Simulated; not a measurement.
# CdGe, r2SCAN: a self-consistent calculation at fixed positions

Program: an electronic-structure code (development build), plane waves with its own PAW datasets. The cell is a known structure type with other elements put in, at an estimated volume, with no exact symmetry. It was generated, and needn't be a real material.

## Input

Lengths are in Å, energies in eV and positions fractional. Keys for the starting density, mixing and convergence are left out.

```yaml
crystal:
  lattice:
    - [-0.06242634, 2.82578214, 2.86064994]
    - [2.8581818, -0.07426795, 2.87249054]
    - [2.82796176, 2.80740472, -0.04404892]
  atoms:
    - { symbol: Cd, position: [0.044448, 0.996548, 0.001616] }
    - { symbol: Ge, position: [0.236045, 0.300097, 0.249282] }
kpoints:
  mp_grid: { grid: [5, 5, 5], shift: [0.0, 0.0, 0.5] }
magnetization:
  spin_polarized: false
scf:
  occupations: { method: fermi_dirac, width: 0.0209 }
  lower_state_search: "off"
hamiltonian:
  pseudopotentials: { kind: paw }
  xc: r2scan
basis:
  ecutwfc: 500
```

## Result

- Free energy: -12569.4271 eV per cell, -6284.7135 eV per atom (its zero depends on the PAW datasets)
- Energy extrapolated to zero smearing: -12569.4256 eV per cell
- Valence electrons: 34
- k-points at the start of the run: 63
- Spin: not polarised

Electrons near each atom are the smooth valence density's integral over a sphere (radii in Å: Cd 1.40, Ge 1.40). The spheres may overlap, only waves up to 11 Å⁻¹ are summed, and the values aren't ionic charges.

| Atom | Electrons |
|---|---|
| Cd 1 | 19.06 |
| Ge 2 | 13.04 |

Long-wave Fourier components of the smooth valence density, as its integral over the cell times exp(-iG·r), in electrons:

| h k l | d, Å | Re | Im |
|---|---|---|---|
| 0 1 0 | 3.361 | 11.2 | -9.40 |
| 1 0 0 | 3.342 | 14.7 | -14.2 |
| 0 0 1 | 3.314 | 14.3 | -10.3 |
| 1 1 1 | 3.247 | 15.8 | 6.08 |
| 1 1 0 | 2.888 | 3.45 | -1.22 |
| 0 1 1 | 2.873 | 4.08 | 3.03 |
| 1 0 1 | 2.852 | 3.10 | -4.57 |
| 1 -1 0 | 2.058 | 16.0 | 0.09 |
| 0 1 -1 | 2.050 | 16.5 | -2.02 |
| 1 0 -1 | 2.049 | 16.6 | -1.91 |
| 1 2 1 | 2.025 | 15.4 | -6.02 |
| 2 1 1 | 2.010 | 15.2 | -5.81 |
| 1 1 2 | 1.992 | 15.9 | -4.09 |
| 1 -1 -1 | 1.750 | 4.77 | 3.78 |

This state isn't known to be the ground state.
